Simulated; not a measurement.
# Cs2PtCl6, PBE: a self-consistent calculation at fixed positions

Program: an electronic-structure code (development build), plane waves with its own PAW datasets. The cell is strained, with displaced atoms. It was generated, and needn't be a real material.

## Input

Lengths are in Å, energies in eV and positions fractional. Keys for the starting density, mixing and convergence are left out.

```yaml
crystal:
  lattice:
    - [0.015888, 5.024034, 4.981834]
    - [5.013148, -0.005922, 5.003644]
    - [5.019828, 5.052524, -0.012602]
  atoms:
    - { symbol: Cs, position: [0.246856, 0.248753, 0.260282] }
    - { symbol: Cs, position: [0.756434, 0.744793, 0.753303] }
    - { symbol: Pt, position: [0.012075, 0.99644, 0.996632] }
    - { symbol: Cl, position: [0.764669, 0.239263, 0.240442] }
    - { symbol: Cl, position: [0.23897, 0.758468, 0.233872] }
    - { symbol: Cl, position: [0.242193, 0.743693, 0.757874] }
    - { symbol: Cl, position: [0.751343, 0.246973, 0.766844] }
    - { symbol: Cl, position: [0.241496, 0.23909, 0.7514] }
    - { symbol: Cl, position: [0.763229, 0.752956, 0.234609] }
kpoints:
  mp_grid: { grid: [3, 3, 3], shift: [0.5, 0.0, 0.5] }
magnetization:
  spin_polarized: false
scf:
  occupations: { method: cold, width: 0.0465 }
  lower_state_search: "off"
hamiltonian:
  pseudopotentials: { kind: paw }
  xc: pbe
basis:
  ecutwfc: 420
```

## Result

- Free energy: -30352.4653 eV per cell, -3372.4961 eV per atom (its zero depends on the PAW datasets)
- Energy extrapolated to zero smearing: -30352.4653 eV per cell
- Valence electrons: 78
- k-points at the start of the run: 14
- Spin: not polarised

Electrons near each atom are the smooth valence density's integral over a sphere (radii in Å: Cs 1.40, Pt 1.40, Cl 1.28). The spheres may overlap, only waves up to 11 Å⁻¹ are summed, and the values aren't ionic charges.

| Atom | Electrons |
|---|---|
| Cs 1 | 6.70 |
| Cs 2 | 6.70 |
| Pt 3 | 16.86 |
| Cl 4 | 6.17 |
| Cl 5 | 6.22 |
| Cl 6 | 6.16 |
| Cl 7 | 6.16 |
| Cl 8 | 6.21 |
| Cl 9 | 6.17 |

Long-wave Fourier components of the smooth valence density, as the integral over the cell of the density times exp(-iG·r), in electrons:

| h k l | d, Å | Re | Im |
|---|---|---|---|
| 0 0 1 | 5.810 | 17.6 | 0.38 |
| 0 1 0 | 5.800 | 16.3 | 0.35 |
| 1 1 1 | 5.791 | 17.3 | -0.40 |
| 1 0 0 | 5.767 | 17.8 | -1.14 |
| 1 0 1 | 5.041 | 13.9 | -0.35 |
| 0 1 1 | 5.008 | 13.8 | 0.79 |
| 1 1 0 | 4.999 | 13.8 | -0.52 |
| 0 1 -1 | 3.562 | 11.6 | 1.22 |
| 1 1 2 | 3.561 | 11.7 | -0.36 |
| 1 -1 0 | 3.545 | 11.5 | -1.55 |
| 1 2 1 | 3.542 | 11.6 | -1.73 |
| 2 1 1 | 3.538 | 11.5 | -2.23 |
| 1 0 -1 | 3.535 | 11.5 | 0.07 |
| 1 0 2 | 3.045 | 9.71 | -0.38 |

This state isn't known to be the ground state.
